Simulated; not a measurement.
# RbCd4Tl3, PBE: a self-consistent calculation at fixed positions

Program: an electronic-structure code (development build), plane waves with its own PAW datasets. The cell is a known structure type with other elements put in, then strained and with its atoms displaced. It was generated, and needn't be a real material.

## Input

Lengths are in Å, energies in eV and positions fractional. Keys for the starting density, mixing and convergence are left out.

```yaml
crystal:
  lattice:
    - [4.489278, 0.037831, 0.079239]
    - [-2.211877, 3.870793, 0.116123]
    - [-2.015659, 1.772547, 12.774458]
  atoms:
    - { symbol: Rb, position: [0.523034, 0.489836, 0.486751] }
    - { symbol: Cd, position: [0.083729, 0.944847, 0.259319] }
    - { symbol: Cd, position: [0.952282, 0.078243, 0.760676] }
    - { symbol: Cd, position: [0.234785, 0.658251, 0.919747] }
    - { symbol: Cd, position: [0.696636, 0.305534, 0.094134] }
    - { symbol: Tl, position: [0.252233, 0.750567, 0.688415] }
    - { symbol: Tl, position: [0.80767, 0.260993, 0.304762] }
    - { symbol: Tl, position: [0.999483, 0.952984, 0.001013] }
kpoints:
  mp_grid: { grid: [5, 5, 2], shift: [0.5, 0.0, 0.5] }
magnetization:
  spin_polarized: false
scf:
  occupations: { method: fermi_dirac }
  lower_state_search: "off"
hamiltonian:
  pseudopotentials: { kind: paw }
  xc: pbe
basis:
  ecutwfc: 420
```

## Result

- Free energy: -70614.4197 eV per cell, -8826.8025 eV per atom (its zero depends on the PAW datasets)
- Energy extrapolated to zero smearing: -70614.3685 eV per cell
- Valence electrons: 128
- k-points at the start of the run: 25
- Spin: not polarised

Electrons near each atom are the smooth valence density's integral over a sphere (radii in Å: Rb 1.40, Cd 1.40, Tl 1.40). The spheres may overlap, only waves up to 11 Å⁻¹ are summed, and the values aren't ionic charges.

| Atom | Electrons |
|---|---|
| Rb 1 | 7.49 |
| Cd 2 | 18.94 |
| Cd 3 | 18.84 |
| Cd 4 | 18.88 |
| Cd 5 | 18.86 |
| Tl 6 | 11.42 |
| Tl 7 | 11.57 |
| Tl 8 | 11.55 |

Long-wave Fourier components of the smooth valence density, as its integral over the cell times exp(-iG·r), in electrons:

| h k l | d, Å | Re | Im |
|---|---|---|---|
| 0 0 1 | 12.727 | 28.5 | -2.44 |
| 0 0 2 | 6.363 | -17.7 | 3.45 |
| 0 0 3 | 4.242 | 17.4 | -0.17 |
| 1 0 0 | 3.917 | 31.0 | -3.75 |
| 0 1 1 | 3.862 | -15.8 | -0.05 |
| 1 -1 -1 | 3.844 | 16.7 | -2.94 |
| 0 1 0 | 3.830 | 16.7 | -1.44 |
| 1 0 -1 | 3.779 | -8.65 | -3.13 |
| 1 -1 0 | 3.776 | -8.16 | -4.44 |
| 1 0 1 | 3.709 | 28.3 | 1.52 |
| 1 -1 -2 | 3.591 | 9.12 | -7.84 |
| 0 1 2 | 3.574 | -42.2 | 5.75 |
| 0 1 -1 | 3.500 | 18.2 | 1.91 |
| 1 -1 1 | 3.431 | -40.1 | -2.19 |

This state isn't known to be the ground state.
